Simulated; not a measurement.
# S4GeHgCu2, PBE: a self-consistent calculation at fixed positions

Program: an electronic-structure code (development build), plane waves with its own PAW datasets. The cell is strained, with displaced atoms. It was generated, and needn't be a real material.

## Input

Lengths are in Å, energies in eV and positions fractional. Keys for the starting density, mixing and convergence are left out.

```yaml
crystal:
  lattice:
    - [0.013026, 5.547075, 0.157097]
    - [5.624993, 0.013026, -0.062678]
    - [2.879219, 2.629142, -5.157703]
  atoms:
    - { symbol: S, position: [0.394047, 0.402528, 0.745417] }
    - { symbol: S, position: [0.597679, 0.146592, 0.276388] }
    - { symbol: S, position: [0.859278, 0.86685, 0.735289] }
    - { symbol: S, position: [0.152041, 0.59344, 0.264197] }
    - { symbol: Ge, position: [0.48838, 0.493579, 0.997581] }
    - { symbol: Hg, position: [0.001061, 0.014746, 0.994186] }
    - { symbol: Cu, position: [0.744048, 0.248461, 0.496508] }
    - { symbol: Cu, position: [0.256003, 0.724416, 0.513701] }
kpoints:
  mp_grid: { grid: [4, 4, 4], shift: [0.0, 0.0, 0.5] }
magnetization:
  spin_polarized: false
scf:
  occupations: { method: fermi_dirac }
  lower_state_search: "off"
hamiltonian:
  pseudopotentials: { kind: paw }
  xc: pbe
basis:
  ecutwfc: 420
```

## Result

- Free energy: -34968.9220 eV per cell, -4371.1153 eV per atom (its zero depends on the PAW datasets)
- Energy extrapolated to zero smearing: -34968.9189 eV per cell
- Valence electrons: 96
- k-points at the start of the run: 32
- Spin: not polarised

Electrons near each atom are the smooth valence density's integral over a sphere (radii in Å: S 1.32, Ge 1.40, Hg 1.40, Cu 1.40). The spheres may overlap, only waves up to 11 Å⁻¹ are summed, and the values aren't ionic charges.

| Atom | Electrons |
|---|---|
| S 1 | 5.61 |
| S 2 | 5.47 |
| S 3 | 5.38 |
| S 4 | 5.41 |
| Ge 5 | 13.28 |
| Hg 6 | 18.59 |
| Cu 7 | 18.75 |
| Cu 8 | 18.72 |

Long-wave Fourier components of the smooth valence density, as its integral over the cell times exp(-iG·r), in electrons:

| h k l | d, Å | Re | Im |
|---|---|---|---|
| 0 0 1 | 5.197 | -7.27 | 1.92 |
| 1 0 0 | 5.010 | 1.75 | -1.34 |
| 0 1 1 | 4.995 | 3.38 | -1.01 |
| 0 1 0 | 4.900 | 0.43 | -2.53 |
| 1 0 1 | 4.777 | 6.25 | -0.61 |
| 1 1 1 | 3.958 | -6.30 | -1.90 |
| 1 -1 0 | 3.936 | -5.79 | 4.97 |
| 1 -1 -1 | 3.227 | 53.5 | -12.1 |
| 1 1 0 | 3.187 | 52.8 | 13.7 |
| 1 1 2 | 3.112 | 51.1 | -9.04 |
| 1 -1 1 | 3.055 | 51.2 | 8.99 |
| 1 0 -1 | 3.017 | 3.68 | -1.51 |
| 0 1 2 | 2.981 | 5.67 | -0.84 |
| 0 1 -1 | 2.920 | 7.26 | -1.50 |

This state isn't known to be the ground state.
